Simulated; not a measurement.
# Pd2MgDy, PBE: a self-consistent calculation at fixed positions

Program: an electronic-structure code (development build), plane waves with its own PAW datasets. The cell is a known structure type with other elements put in, then strained and with its atoms displaced. It was generated, and needn't be a real material.

## Input

Lengths are in Å, energies in eV and positions fractional. Keys for the starting density, mixing and convergence are left out.

```yaml
crystal:
  lattice:
    - [0.048213, 3.187939, 3.27824]
    - [3.459886, 0.075619, 3.250834]
    - [3.419398, 3.120045, 0.116107]
  atoms:
    - { symbol: Pd, position: [0.241903, 0.226636, 0.269665] }
    - { symbol: Pd, position: [0.732638, 0.742934, 0.751428] }
    - { symbol: Mg, position: [0.013462, 0.039404, 0.943256] }
    - { symbol: Dy, position: [0.509822, 0.497454, 0.49255] }
kpoints:
  mp_grid: { grid: [5, 5, 5], shift: [0.0, 0.0, 0.0] }
magnetization:
  spin_polarized: false
scf:
  occupations: { method: fermi_dirac }
  lower_state_search: "off"
hamiltonian:
  pseudopotentials: { kind: paw }
  xc: pbe
basis:
  ecutwfc: 420
```

## Result

- Free energy: -26473.4671 eV per cell, -6618.3668 eV per atom (its zero depends on the PAW datasets)
- Energy extrapolated to zero smearing: -26473.0724 eV per cell
- Valence electrons: 66
- k-points at the start of the run: 63
- Spin: not polarised

Electrons near each atom are the smooth valence density's integral over a sphere (radii in Å: Pd 1.40, Mg 1.40, Dy 1.40). The spheres may overlap, only waves up to 11 Å⁻¹ are summed, and the values aren't ionic charges.

| Atom | Electrons |
|---|---|
| Pd 1 | 17.43 |
| Pd 2 | 17.42 |
| Mg 3 | 9.26 |
| Dy 4 | 18.17 |

Long-wave Fourier components of the smooth valence density, as its integral over the cell times exp(-iG·r), in electrons:

| h k l | d, Å | Re | Im |
|---|---|---|---|
| 1 1 1 | 3.834 | -5.90 | 0.28 |
| 1 0 0 | 3.763 | -7.56 | 0.17 |
| 0 1 0 | 3.708 | -5.57 | -2.02 |
| 0 0 1 | 3.651 | -8.64 | 2.14 |
| 0 1 1 | 3.415 | -4.36 | 0.95 |
| 1 1 0 | 3.203 | -3.95 | -7.33 |
| 1 0 1 | 3.114 | -3.93 | 1.44 |
| 1 2 1 | 2.368 | 34.6 | 2.54 |
| 1 0 -1 | 2.306 | 33.4 | -1.14 |
| 1 1 2 | 2.303 | 33.7 | 3.55 |
| 1 -1 0 | 2.299 | 34.0 | -0.06 |
| 2 1 1 | 2.285 | 33.6 | 2.35 |
| 0 1 -1 | 2.184 | 30.9 | -1.02 |
| 1 2 2 | 2.054 | -3.75 | 0.12 |

This state isn't known to be the ground state.
